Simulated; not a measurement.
# ScFe4Al8, PBE: a self-consistent calculation at fixed positions

Program: an electronic-structure code (development build), plane waves with its own PAW datasets. The cell is a known structure type with other elements put in, then strained and with its atoms displaced. It was generated, and needn't be a real material.

## Input

Lengths are in Å, energies in eV and positions fractional. Keys for the starting density, mixing and convergence are left out.

```yaml
crystal:
  lattice:
    - [0.023659, 0.119195, 5.199917]
    - [4.436868, -4.421027, 2.517183]
    - [4.16693, 4.174748, -2.476184]
  atoms:
    - { symbol: Sc, position: [0.01032, 0.989409, 0.00506] }
    - { symbol: Fe, position: [0.491009, 0.008105, 0.497064] }
    - { symbol: Fe, position: [0.489382, 0.501193, 0.007788] }
    - { symbol: Fe, position: [0.022181, 0.996289, 0.508042] }
    - { symbol: Fe, position: [0.992321, 0.524231, 0.007057] }
    - { symbol: Al, position: [0.497367, 0.782849, 0.784532] }
    - { symbol: Al, position: [0.278059, 0.221962, 0.770078] }
    - { symbol: Al, position: [0.500633, 0.21695, 0.217546] }
    - { symbol: Al, position: [0.724373, 0.774388, 0.209171] }
    - { symbol: Al, position: [0.999798, 0.333874, 0.335672] }
    - { symbol: Al, position: [0.336754, 0.664402, 0.333864] }
    - { symbol: Al, position: [0.008775, 0.644251, 0.663657] }
    - { symbol: Al, position: [0.660758, 0.323677, 0.672251] }
kpoints:
  mp_grid: { grid: [4, 3, 3], shift: [0.5, 0.5, 0.5] }
magnetization:
  spin_polarized: false
scf:
  occupations: { method: fermi_dirac }
  lower_state_search: "off"
hamiltonian:
  pseudopotentials: { kind: paw }
  xc: pbe
basis:
  ecutwfc: 420
```

## Result

- Free energy: -24361.7922 eV per cell, -1873.9840 eV per atom (its zero depends on the PAW datasets)
- Energy extrapolated to zero smearing: -24361.5359 eV per cell
- Valence electrons: 99
- k-points at the start of the run: 18
- Spin: not polarised

Electrons near each atom are the smooth valence density's integral over a sphere (radii in Å: Sc 1.40, Fe 1.40, Al 1.40). The spheres may overlap, only waves up to 11 Å⁻¹ are summed, and the values aren't ionic charges.

| Atom | Electrons |
|---|---|
| Sc 1 | 9.47 |
| Fe 2 | 15.93 |
| Fe 3 | 15.99 |
| Fe 4 | 15.87 |
| Fe 5 | 15.97 |
| Al 6 | 2.39 |
| Al 7 | 2.45 |
| Al 8 | 2.34 |
| Al 9 | 2.44 |
| Al 10 | 2.24 |
| Al 11 | 2.27 |
| Al 12 | 2.21 |
| Al 13 | 2.20 |

Long-wave Fourier components of the smooth valence density, as its integral over the cell times exp(-iG·r), in electrons:

| h k l | d, Å | Re | Im |
|---|---|---|---|
| 0 1 0 | 6.295 | 6.77 | 2.36 |
| 0 0 1 | 5.945 | 6.88 | -1.12 |
| 1 0 0 | 4.556 | 6.15 | -3.61 |
| 1 1 0 | 4.468 | 6.03 | 0.65 |
| 1 0 -1 | 4.424 | 6.08 | 1.50 |
| 1 1 -1 | 4.371 | 6.41 | 3.30 |
| 0 1 -1 | 4.349 | -44.6 | 1.94 |
| 0 1 1 | 4.296 | -43.9 | 4.75 |
| 1 -1 0 | 3.215 | 6.26 | -5.60 |
| 1 -1 -1 | 3.157 | 6.71 | 0.37 |
| 0 2 0 | 3.148 | 49.5 | -3.70 |
| 1 0 1 | 3.133 | 6.39 | 2.44 |
| 1 2 0 | 3.124 | 6.07 | -3.82 |
| 1 2 -1 | 3.100 | 5.73 | -3.54 |

This state isn't known to be the ground state.
